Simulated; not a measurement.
# Na2S8Ce2Si2, PBE: a self-consistent calculation at fixed positions

Program: an electronic-structure code (development build), plane waves with its own PAW datasets. The cell is a known structure type with other elements put in, then strained and with its atoms displaced. It was generated, and needn't be a real material.

## Input

Lengths are in Å, energies in eV and positions fractional. Keys for the starting density, mixing and convergence are left out.

```yaml
crystal:
  lattice:
    - [6.297852, -0.193196, -0.005248]
    - [-0.195289, 6.296644, 0.02097]
    - [-2.531467, 0.10378, 8.105032]
  atoms:
    - { symbol: Na, position: [0.720083, 0.25064, 0.9303] }
    - { symbol: Na, position: [0.272412, 0.745288, 0.05505] }
    - { symbol: S, position: [0.000564, 0.005497, 0.270321] }
    - { symbol: S, position: [0.988449, 0.504762, 0.729506] }
    - { symbol: S, position: [0.002888, 0.993512, 0.729681] }
    - { symbol: S, position: [0.997604, 0.499828, 0.27107] }
    - { symbol: Ce, position: [0.775011, 0.253327, 0.443003] }
    - { symbol: Ce, position: [0.234904, 0.748162, 0.554205] }
    - { symbol: Si, position: [0.198535, 0.241524, 0.313373] }
    - { symbol: Si, position: [0.784368, 0.743016, 0.692801] }
    - { symbol: S, position: [0.399683, 0.247188, 0.1602] }
    - { symbol: S, position: [0.601286, 0.747831, 0.842394] }
    - { symbol: S, position: [0.384149, 0.243987, 0.558319] }
    - { symbol: S, position: [0.611448, 0.744605, 0.429118] }
kpoints:
  mp_grid: { grid: [3, 3, 3], shift: [0.0, 0.5, 0.0] }
magnetization:
  spin_polarized: false
scf:
  occupations: { method: fermi_dirac }
  lower_state_search: "off"
hamiltonian:
  pseudopotentials: { kind: paw }
  xc: pbe
basis:
  ecutwfc: 420
```

## Result

- Free energy: -24628.5927 eV per cell, -1759.1852 eV per atom (its zero depends on the PAW datasets)
- Energy extrapolated to zero smearing: -24628.2660 eV per cell
- Valence electrons: 98
- k-points at the start of the run: 14
- Spin: not polarised

Electrons near each atom are the smooth valence density's integral over a sphere (radii in Å: Na 1.40, S 1.32, Ce 1.40, Si 1.40). The spheres may overlap, only waves up to 11 Å⁻¹ are summed, and the values aren't ionic charges.

| Atom | Electrons |
|---|---|
| Na 1 | 8.11 |
| Na 2 | 8.11 |
| S 3 | 5.74 |
| S 4 | 5.62 |
| S 5 | 5.59 |
| S 6 | 5.57 |
| Ce 7 | 9.34 |
| Ce 8 | 9.32 |
| Si 9 | 4.96 |
| Si 10 | 4.83 |
| S 11 | 5.49 |
| S 12 | 5.58 |
| S 13 | 5.51 |
| S 14 | 5.42 |

Long-wave Fourier components of the smooth valence density, as its integral over the cell times exp(-iG·r), in electrons:

| h k l | d, Å | Re | Im |
|---|---|---|---|
| 0 0 1 | 8.103 | -13.0 | 0.13 |
| 0 1 0 | 6.288 | -0.50 | 0.15 |
| 1 0 0 | 6.003 | 5.52 | 0.17 |
| 1 0 -1 | 5.705 | 2.42 | 0.34 |
| 0 1 1 | 4.983 | -8.82 | 0.37 |
| 0 1 -1 | 4.952 | 8.75 | 0.57 |
| 1 -1 0 | 4.471 | -14.8 | -0.59 |
| 1 -1 -1 | 4.354 | -3.82 | 0.40 |
| 1 0 1 | 4.254 | -10.9 | -0.28 |
| 1 1 0 | 4.223 | 14.7 | -1.02 |
| 1 1 -1 | 4.107 | 3.80 | 0.65 |
| 0 0 2 | 4.051 | 4.93 | 1.77 |
| 1 0 -2 | 3.948 | 6.56 | -1.55 |
| 1 -1 1 | 3.586 | -4.49 | -0.78 |

This state isn't known to be the ground state.
